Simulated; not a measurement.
# O8Se2Ru2, a composed functional: a self-consistent calculation at fixed positions

Program: an electronic-structure code (development build), plane waves with its own PAW datasets. The cell is a known structure type with other elements put in, at an estimated volume. It was generated, and needn't be a real material.

## Input

Lengths are in Å, energies in eV and positions fractional. Keys for the starting density, mixing and convergence are left out.

```yaml
crystal:
  lattice:
    - [2.784347, 4.169309, 0.0]
    - [2.784347, -4.169309, 0.0]
    - [0.0, 0.0, -6.542133]
  atoms:
    - { symbol: O, position: [0.718, 0.772, 0.75] }
    - { symbol: O, position: [0.282, 0.228, 0.25] }
    - { symbol: O, position: [0.772, 0.718, 0.25] }
    - { symbol: O, position: [0.228, 0.282, 0.75] }
    - { symbol: O, position: [0.243, 0.757, 0.978] }
    - { symbol: O, position: [0.757, 0.243, 0.478] }
    - { symbol: O, position: [0.757, 0.243, 0.022] }
    - { symbol: O, position: [0.243, 0.757, 0.522] }
    - { symbol: Se, position: [0.354, 0.646, 0.75] }
    - { symbol: Se, position: [0.646, 0.354, 0.25] }
    - { symbol: Ru, position: [0.0, 0.0, 0.0] }
    - { symbol: Ru, position: [0.0, 0.0, 0.5] }
kpoints:
  mp_grid: { grid: [4, 4, 3], shift: [0.5, 0.5, 0.0] }
magnetization:
  spin_polarized: false
scf:
  occupations: { method: fermi_dirac }
  lower_state_search: "off"
hamiltonian:
  pseudopotentials: { kind: paw }
  xc: { exchange: r2scan, correlation: pbe }
basis:
  ecutwfc: 500
```

## Result

- Free energy: -27269.5915 eV per cell, -2272.4660 eV per atom (its zero depends on the PAW datasets)
- Energy extrapolated to zero smearing: -27269.5765 eV per cell
- Valence electrons: 112
- k-points at the start of the run: 12
- Spin: not polarised

Electrons near each atom are the smooth valence density's integral over a sphere (radii in Å: O 0.95, Se 1.40, Ru 1.40). The spheres may overlap, only waves up to 11 Å⁻¹ are summed, and the values aren't ionic charges.

| Atom | Electrons |
|---|---|
| O 1 | 5.81 |
| O 2 | 5.81 |
| O 3 | 5.81 |
| O 4 | 5.81 |
| O 5 | 5.72 |
| O 6 | 5.72 |
| O 7 | 5.72 |
| O 8 | 5.72 |
| Se 9 | 17.17 |
| Se 10 | 17.17 |
| Ru 11 | 15.07 |
| Ru 12 | 15.07 |

Long-wave Fourier components of the smooth valence density, as its integral over the cell times exp(-iG·r), in electrons:

| h k l | d, Å | Re | Im |
|---|---|---|---|
| 0 1 0 | 4.631 | 9.78 | 0.00 |
| 1 0 0 | 4.631 | 9.78 | 0.00 |
| 1 -1 0 | 4.169 | 16.0 | 0.00 |
| 0 1 1 | 3.780 | -21.6 | 0.00 |
| 0 1 -1 | 3.780 | 21.6 | 0.00 |
| 1 0 1 | 3.780 | 21.6 | 0.00 |
| 1 0 -1 | 3.780 | -21.6 | 0.00 |
| 1 -1 1 | 3.516 | -28.1 | 0.00 |
| 1 -1 -1 | 3.516 | 28.1 | 0.00 |
| 0 0 2 | 3.271 | -2.03 | 0.00 |
| 1 1 0 | 2.784 | 37.7 | 0.00 |
| 0 1 2 | 2.672 | 30.4 | 0.00 |
| 0 1 -2 | 2.672 | 30.4 | 0.00 |
| 1 0 2 | 2.672 | 30.4 | 0.00 |

This state isn't known to be the ground state.
